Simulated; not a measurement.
# B16Au8, r2SCAN: a self-consistent calculation at fixed positions

Program: an electronic-structure code (development build), plane waves with its own PAW datasets. The cell is a slab in vacuum. It was generated, and needn't be a real material.

## Input

Lengths are in Å, energies in eV and positions fractional. Keys for the starting density, mixing and convergence are left out.

```yaml
crystal:
  lattice:
    - [3.472939, 0.0, 0.0]
    - [-0.069738, -3.170047, 0.0]
    - [0.0, 0.0, 38.10862813]
  atoms:
    - { symbol: B, position: [0.480308, 0.212151, 0.26420022] }
    - { symbol: B, position: [0.525319, 0.640659, 0.3361682] }
    - { symbol: B, position: [0.495897, 0.211421, 0.41183765] }
    - { symbol: B, position: [0.46533, 0.70541, 0.48410358] }
    - { symbol: B, position: [0.455801, 0.129202, 0.55137092] }
    - { symbol: B, position: [0.524883, 0.645281, 0.63051409] }
    - { symbol: B, position: [0.40937, 0.104185, 0.69925319] }
    - { symbol: B, position: [0.522409, 0.578224, 0.7769534] }
    - { symbol: B, position: [0.491378, 0.27893, 0.2230466] }
    - { symbol: B, position: [0.536527, 0.746005, 0.29082253] }
    - { symbol: B, position: [0.495763, 0.233107, 0.35815017] }
    - { symbol: B, position: [0.520752, 0.718618, 0.43186176] }
    - { symbol: B, position: [0.524204, 0.143469, 0.50846288] }
    - { symbol: B, position: [0.463471, 0.654988, 0.58487496] }
    - { symbol: B, position: [0.489634, 0.076283, 0.65251586] }
    - { symbol: B, position: [0.479612, 0.578925, 0.72437942] }
    - { symbol: Au, position: [0.951147, 0.841835, 0.24090042] }
    - { symbol: Au, position: [0.008002, 0.18246, 0.31481455] }
    - { symbol: Au, position: [0.934659, 0.71239, 0.38065423] }
    - { symbol: Au, position: [0.010011, 0.235023, 0.45959846] }
    - { symbol: Au, position: [0.038485, 0.691326, 0.52996776] }
    - { symbol: Au, position: [0.009515, 0.165126, 0.59598926] }
    - { symbol: Au, position: [0.955187, 0.595328, 0.67929569] }
    - { symbol: Au, position: [0.966357, 0.14753, 0.74728225] }
kpoints:
  mp_grid: { grid: [5, 6, 1], shift: [0.0, 0.0, 0.0] }
magnetization:
  spin_polarized: false
scf:
  occupations: { method: fermi_dirac }
  lower_state_search: "off"
hamiltonian:
  pseudopotentials: { kind: paw }
  xc: r2scan
efield:
  axis: 3
  dipole_correction: true
  amplitude: -0.242
basis:
  ecutwfc: 500
```

## Result

- Free energy: -107785.2623 eV per cell, -4491.0526 eV per atom (its zero depends on the PAW datasets)
- Energy extrapolated to zero smearing: -107785.1281 eV per cell
- Valence electrons: 200
- k-points at the start of the run: 16
- Spin: not polarised

Electrons near each atom are the smooth valence density's integral over a sphere (radii in Å: B 1.15, Au 1.40). The spheres may overlap, only waves up to 11 Å⁻¹ are summed, and the values aren't ionic charges.

| Atom | Electrons |
|---|---|
| B 1 | 3.32 |
| B 2 | 3.40 |
| B 3 | 3.00 |
| B 4 | 3.03 |
| B 5 | 3.15 |
| B 6 | 3.16 |
| B 7 | 3.09 |
| B 8 | 2.23 |
| B 9 | 2.75 |
| B 10 | 3.06 |
| B 11 | 3.20 |
| B 12 | 3.03 |
| B 13 | 3.28 |
| B 14 | 3.00 |
| B 15 | 3.11 |
| B 16 | 2.97 |
| Au 17 | 18.03 |
| Au 18 | 18.12 |
| Au 19 | 18.07 |
| Au 20 | 17.99 |
| Au 21 | 18.16 |
| Au 22 | 18.07 |
| Au 23 | 18.08 |
| Au 24 | 17.95 |

Long-wave Fourier components of the smooth valence density, as its integral over the cell times exp(-iG·r), in electrons:

| h k l | d, Å | Re | Im |
|---|---|---|---|
| 0 0 1 | 38.109 | -106 | -4.43 |
| 0 0 2 | 19.054 | -26.7 | -0.43 |
| 0 0 3 | 12.703 | 26.4 | 3.39 |
| 0 0 4 | 9.527 | 26.9 | -1.37 |
| 0 0 5 | 7.622 | -11.8 | 6.32 |
| 0 0 6 | 6.351 | -17.4 | -11.2 |
| 0 0 7 | 5.444 | -1.64 | -0.10 |
| 0 0 8 | 4.764 | 11.8 | 13.6 |
| 0 0 9 | 4.234 | 13.0 | -9.10 |
| 0 0 10 | 3.811 | -10.9 | 1.50 |
| 1 0 0 | 3.472 | 75.5 | 8.96 |
| 0 0 11 | 3.464 | -20.0 | -5.31 |
| 1 0 1 | 3.458 | -37.5 | -0.82 |
| 1 0 -1 | 3.458 | -43.7 | 1.48 |

This state isn't known to be the ground state.
